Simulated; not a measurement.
# In4Zr4Sn4, a composed functional: a self-consistent calculation at fixed positions

Program: an electronic-structure code (development build), plane waves with its own PAW datasets. The cell is a known structure type with other elements put in, at an estimated volume, with no exact symmetry. It was generated, and needn't be a real material.

## Input

Lengths are in Å, energies in eV and positions fractional. Keys for the starting density, mixing and convergence are left out.

```yaml
crystal:
  lattice:
    - [4.4608154, 0.02183159, -0.01458736]
    - [-2.21150138, 3.81142354, -0.00109298]
    - [-0.05981308, -0.03970688, 18.20772186]
  atoms:
    - { symbol: In, position: [0.339159, 0.658306, 0.163203] }
    - { symbol: In, position: [0.689751, 0.350471, 0.66055] }
    - { symbol: In, position: [0.342152, 0.666433, 0.337659] }
    - { symbol: In, position: [0.663957, 0.330095, 0.840534] }
    - { symbol: Zr, position: [0.995448, 0.993227, 0.998585] }
    - { symbol: Zr, position: [0.994753, 0.000996, 0.500642] }
    - { symbol: Sn, position: [0.335861, 0.658671, 0.615052] }
    - { symbol: Sn, position: [0.673177, 0.346338, 0.117869] }
    - { symbol: Sn, position: [0.344935, 0.669063, 0.8851] }
    - { symbol: Sn, position: [0.665814, 0.334701, 0.383231] }
    - { symbol: Zr, position: [0.006619, 0.005756, 0.250213] }
    - { symbol: Zr, position: [0.002136, 0.005337, 0.751001] }
kpoints:
  mp_grid: { grid: [5, 5, 1], shift: [0.5, 0.0, 0.5] }
magnetization:
  spin_polarized: false
scf:
  occupations: { method: fermi_dirac, width: 0.1383 }
  lower_state_search: "off"
hamiltonian:
  pseudopotentials: { kind: paw }
  xc: { exchange: { rpbe: 0.57, rpw86: 0.43 }, correlation: lda }
basis:
  ecutwfc: 420
```

## Result

- Free energy: -64136.2087 eV per cell, -5344.6841 eV per atom (its zero depends on the PAW datasets)
- Energy extrapolated to zero smearing: -64135.8461 eV per cell
- Valence electrons: 156
- k-points at the start of the run: 13
- Spin: not polarised

Electrons near each atom are the smooth valence density's integral over a sphere (radii in Å: In 1.40, Zr 1.40, Sn 1.40). The spheres may overlap, only waves up to 11 Å⁻¹ are summed, and the values aren't ionic charges.

| Atom | Electrons |
|---|---|
| In 1 | 11.80 |
| In 2 | 11.78 |
| In 3 | 11.79 |
| In 4 | 11.78 |
| Zr 5 | 9.82 |
| Zr 6 | 9.83 |
| Sn 7 | 12.46 |
| Sn 8 | 12.45 |
| Sn 9 | 12.46 |
| Sn 10 | 12.45 |
| Zr 11 | 10.04 |
| Zr 12 | 10.01 |

Long-wave Fourier components of the smooth valence density, as its integral over the cell times exp(-iG·r), in electrons:

| h k l | d, Å | Re | Im |
|---|---|---|---|
| 0 0 1 | 18.207 | 0.02 | -0.38 |
| 0 0 2 | 9.104 | -15.6 | 0.39 |
| 0 0 3 | 6.069 | -0.31 | 2.16 |
| 0 0 4 | 4.552 | -32.3 | 0.54 |
| 1 0 0 | 3.869 | -8.02 | 1.64 |
| 1 -1 0 | 3.836 | -5.56 | 1.45 |
| 0 1 0 | 3.822 | -10.1 | 0.22 |
| 1 0 -1 | 3.791 | 3.94 | -1.09 |
| 1 0 1 | 3.779 | -5.20 | 1.08 |
| 1 -1 -1 | 3.756 | -3.25 | 0.03 |
| 1 -1 1 | 3.751 | 4.14 | -1.17 |
| 0 1 -1 | 3.744 | -3.57 | 0.01 |
| 0 1 1 | 3.737 | 4.21 | 0.79 |
| 0 0 5 | 3.642 | 0.26 | 1.16 |

This state isn't known to be the ground state.
